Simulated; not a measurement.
# Ag4Te6Hf2, a composed functional: a self-consistent calculation at fixed positions

Program: an electronic-structure code (development build), plane waves with its own PAW datasets. The cell is a known structure type with other elements put in, then strained and with its atoms displaced. It was generated, and needn't be a real material.

## Input

Lengths are in Å, energies in eV and positions fractional. Keys for the starting density, mixing and convergence are left out.

```yaml
crystal:
  lattice:
    - [-0.025371, 4.117372, -0.181829]
    - [10.266839, -2.121858, 0.164494]
    - [0.86149, 0.315497, -7.538686]
  atoms:
    - { symbol: Ag, position: [0.966138, 0.901111, 0.164558] }
    - { symbol: Ag, position: [0.103785, 0.12362, 0.834318] }
    - { symbol: Te, position: [0.433699, 0.833989, 0.343844] }
    - { symbol: Te, position: [0.55723, 0.168028, 0.64172] }
    - { symbol: Te, position: [0.227457, 0.486487, 0.787521] }
    - { symbol: Te, position: [0.761989, 0.51234, 0.186727] }
    - { symbol: Ag, position: [0.37012, 0.595809, 0.419722] }
    - { symbol: Ag, position: [0.696398, 0.422458, 0.574283] }
    - { symbol: Te, position: [0.968187, 0.830737, 0.825901] }
    - { symbol: Te, position: [0.027092, 0.167084, 0.177565] }
    - { symbol: Hf, position: [0.315998, 0.704439, 0.046479] }
    - { symbol: Hf, position: [0.621041, 0.284428, 0.960957] }
kpoints:
  mp_grid: { grid: [5, 2, 3], shift: [0.5, 0.5, 0.0] }
magnetization:
  spin_polarized: false
scf:
  occupations: { method: fermi_dirac }
  lower_state_search: "off"
hamiltonian:
  pseudopotentials: { kind: paw }
  xc:
    exchange: { pbe: { weight: 1.0, kappa: 0.552, mu: 0.1935 } }
    correlation: pbesol
basis:
  ecutwfc: 420
```

## Result

- Free energy: -103441.8316 eV per cell, -8620.1526 eV per atom (its zero depends on the PAW datasets)
- Energy extrapolated to zero smearing: -103441.8229 eV per cell
- Valence electrons: 224
- k-points at the start of the run: 15
- Spin: not polarised

Electrons near each atom are the smooth valence density's integral over a sphere (radii in Å: Ag 1.40, Te 1.40, Hf 1.40). The spheres may overlap, only waves up to 11 Å⁻¹ are summed, and the values aren't ionic charges.

| Atom | Electrons |
|---|---|
| Ag 1 | 18.40 |
| Ag 2 | 18.56 |
| Te 3 | 14.44 |
| Te 4 | 14.50 |
| Te 5 | 14.21 |
| Te 6 | 14.26 |
| Ag 7 | 18.28 |
| Ag 8 | 18.22 |
| Te 9 | 14.21 |
| Te 10 | 14.25 |
| Hf 11 | 23.97 |
| Hf 12 | 23.95 |

Long-wave Fourier components of the smooth valence density, as its integral over the cell times exp(-iG·r), in electrons:

| h k l | d, Å | Re | Im |
|---|---|---|---|
| 0 1 0 | 10.194 | -15.8 | -0.89 |
| 0 0 1 | 7.523 | 37.8 | -1.76 |
| 0 1 1 | 6.391 | 56.5 | -3.74 |
| 0 1 -1 | 5.764 | -21.2 | 0.51 |
| 0 2 0 | 5.097 | -19.1 | -5.07 |
| 0 2 1 | 4.448 | -34.1 | -2.83 |
| 1 -1 0 | 4.042 | -1.54 | -8.96 |
| 0 2 -1 | 4.024 | -37.5 | 0.93 |
| 1 0 0 | 4.008 | -7.76 | -7.49 |
| 0 0 2 | 3.762 | -1.55 | -4.28 |
| 1 0 1 | 3.703 | 28.0 | -7.82 |
| 1 -1 1 | 3.659 | 25.8 | -5.80 |
| 0 1 2 | 3.659 | -34.0 | 1.58 |
| 1 -2 0 | 3.549 | 58.7 | 2.11 |

This state isn't known to be the ground state.
